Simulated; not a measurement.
# Fe6Zn2Te6, PBE: a self-consistent calculation at fixed positions

Program: an electronic-structure code (development build), plane waves with its own PAW datasets. The cell is a known structure type with other elements put in, at an estimated volume. It was generated, and needn't be a real material.

## Input

Lengths are in Å, energies in eV and positions fractional. Keys for the starting density, mixing and convergence are left out.

```yaml
crystal:
  lattice:
    - [8.961579, 0.0, 0.0]
    - [-4.480789, 7.760957, 0.0]
    - [0.0, 0.0, 4.047567]
  atoms:
    - { symbol: Fe, position: [0.1701, 0.1493, 0.25] }
    - { symbol: Fe, position: [0.0208, 0.1701, 0.75] }
    - { symbol: Fe, position: [0.8507, 0.0208, 0.25] }
    - { symbol: Fe, position: [0.8299, 0.8507, 0.75] }
    - { symbol: Fe, position: [0.9792, 0.8299, 0.25] }
    - { symbol: Fe, position: [0.1493, 0.9792, 0.75] }
    - { symbol: Zn, position: [0.6667, 0.3333, 0.25] }
    - { symbol: Zn, position: [0.3334, 0.6667, 0.75] }
    - { symbol: Te, position: [0.0462, 0.357, 0.25] }
    - { symbol: Te, position: [0.6892, 0.0462, 0.75] }
    - { symbol: Te, position: [0.643, 0.6892, 0.25] }
    - { symbol: Te, position: [0.9538, 0.643, 0.75] }
    - { symbol: Te, position: [0.3108, 0.9538, 0.25] }
    - { symbol: Te, position: [0.357, 0.3108, 0.75] }
kpoints:
  mp_grid: { grid: [3, 3, 5], shift: [0.0, 0.0, 0.5] }
magnetization:
  spin_polarized: false
scf:
  occupations: { method: fermi_dirac }
  lower_state_search: "off"
hamiltonian:
  pseudopotentials: { kind: paw }
  xc: pbe
basis:
  ecutwfc: 420
```

## Result

- Free energy: -75399.7049 eV per cell, -5385.6932 eV per atom (its zero depends on the PAW datasets)
- Energy extrapolated to zero smearing: -75399.4123 eV per cell
- Valence electrons: 216
- k-points at the start of the run: 15
- Spin: not polarised

Electrons near each atom are the smooth valence density's integral over a sphere (radii in Å: Fe 1.40, Zn 1.40, Te 1.40). The spheres may overlap, only waves up to 11 Å⁻¹ are summed, and the values aren't ionic charges.

| Atom | Electrons |
|---|---|
| Fe 1 | 16.19 |
| Fe 2 | 16.19 |
| Fe 3 | 16.19 |
| Fe 4 | 16.19 |
| Fe 5 | 16.19 |
| Fe 6 | 16.19 |
| Zn 7 | 10.87 |
| Zn 8 | 10.87 |
| Te 9 | 14.18 |
| Te 10 | 14.18 |
| Te 11 | 14.18 |
| Te 12 | 14.18 |
| Te 13 | 14.18 |
| Te 14 | 14.18 |

Long-wave Fourier components of the smooth valence density, as its integral over the cell times exp(-iG·r), in electrons:

| h k l | d, Å | Re | Im |
|---|---|---|---|
| 0 1 0 | 7.761 | 50.1 | 0.00 |
| 1 0 0 | 7.761 | 50.1 | 0.00 |
| 1 -1 0 | 7.761 | 50.1 | 0.00 |
| 1 1 0 | 4.481 | 2.85 | -0.01 |
| 1 -2 0 | 4.481 | 2.85 | -0.01 |
| 2 -1 0 | 4.481 | 2.85 | -0.01 |
| 0 2 0 | 3.881 | -8.63 | 0.00 |
| 2 0 0 | 3.881 | -8.62 | 0.01 |
| 2 -2 0 | 3.881 | -8.62 | 0.01 |
| 0 1 1 | 3.589 | -8.15 | 0.00 |
| 0 1 -1 | 3.589 | 8.15 | 0.00 |
| 1 0 1 | 3.589 | 8.15 | -0.01 |
| 1 0 -1 | 3.589 | -8.15 | 0.01 |
| 1 -1 1 | 3.589 | -8.15 | 0.01 |

This state isn't known to be the ground state.
